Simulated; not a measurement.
# YNaCd2, r2SCANh: a self-consistent calculation at fixed positions

Program: an electronic-structure code (development build), plane waves with its own PAW datasets. The cell is a known structure type with other elements put in, at an estimated volume. It was generated, and needn't be a real material.

## Input

Lengths are in Å, energies in eV and positions fractional. Keys for the starting density, mixing and convergence are left out.

```yaml
crystal:
  lattice:
    - [4.00424, 0.0, 0.0]
    - [-2.00212, 3.467777, 0.0]
    - [-2.00212, 1.155926, 6.695637]
  atoms:
    - { symbol: "Y", position: [0.5, 0.5, 0.5] }
    - { symbol: Na, position: [0.0, 0.0, 0.0] }
    - { symbol: Cd, position: [0.2426, 0.7574, 0.7278] }
    - { symbol: Cd, position: [0.7574, 0.2426, 0.2722] }
kpoints:
  mp_grid: { grid: [3, 3, 2], shift: [0, 0, 0] }
magnetization:
  spin_polarized: false
scf:
  occupations: { method: fermi_dirac }
hamiltonian:
  pseudopotentials: { kind: paw }
  xc: r2scanh
basis:
  ecutwfc: 500
```

## Result

The hybrid ran on the mesh above. Its free energy and density were then corrected to a 5×5×3 mesh, by adding the change that an r2SCAN run showed between the two meshes.

- Free energy: -21882.7094 eV per cell, -5470.6773 eV per atom (its zero depends on the PAW datasets)
- Valence electrons: 60
- k-points at the start of the run: 8
- Spin: not polarised

Electrons near each atom are the smooth valence density's integral over a sphere (radii in Å: Y 1.40, Na 1.40, Cd 1.40). The spheres may overlap, only waves up to 11 Å⁻¹ are summed, and the values aren't ionic charges.

| Atom | Electrons |
|---|---|
| Y 1 | 9.07 |
| Na 2 | 8.41 |
| Cd 3 | 18.97 |
| Cd 4 | 18.97 |

Long-wave Fourier components of the smooth valence density, as its integral over the cell times exp(-iG·r), in electrons:

| h k l | d, Å | Re | Im |
|---|---|---|---|
| 0 0 1 | 6.696 | -6.01 | 0.00 |
| 0 1 0 | 3.417 | 2.46 | 0.00 |
| 1 0 0 | 3.417 | 2.46 | 0.00 |
| 1 -1 -1 | 3.417 | 2.45 | 0.00 |
| 0 0 2 | 3.348 | -14.8 | 0.00 |
| 0 1 1 | 3.278 | -15.7 | 0.00 |
| 1 0 -1 | 3.278 | -15.7 | 0.00 |
| 1 -1 0 | 3.278 | -15.7 | 0.00 |
| 0 1 -1 | 2.853 | 36.8 | 0.00 |
| 1 0 1 | 2.853 | 36.8 | 0.00 |
| 1 -1 -2 | 2.853 | 36.8 | 0.00 |
| 0 1 2 | 2.625 | 7.48 | 0.00 |
| 1 0 -2 | 2.625 | 7.48 | 0.00 |
| 1 -1 1 | 2.625 | 7.47 | 0.00 |

This state isn't known to be the ground state.
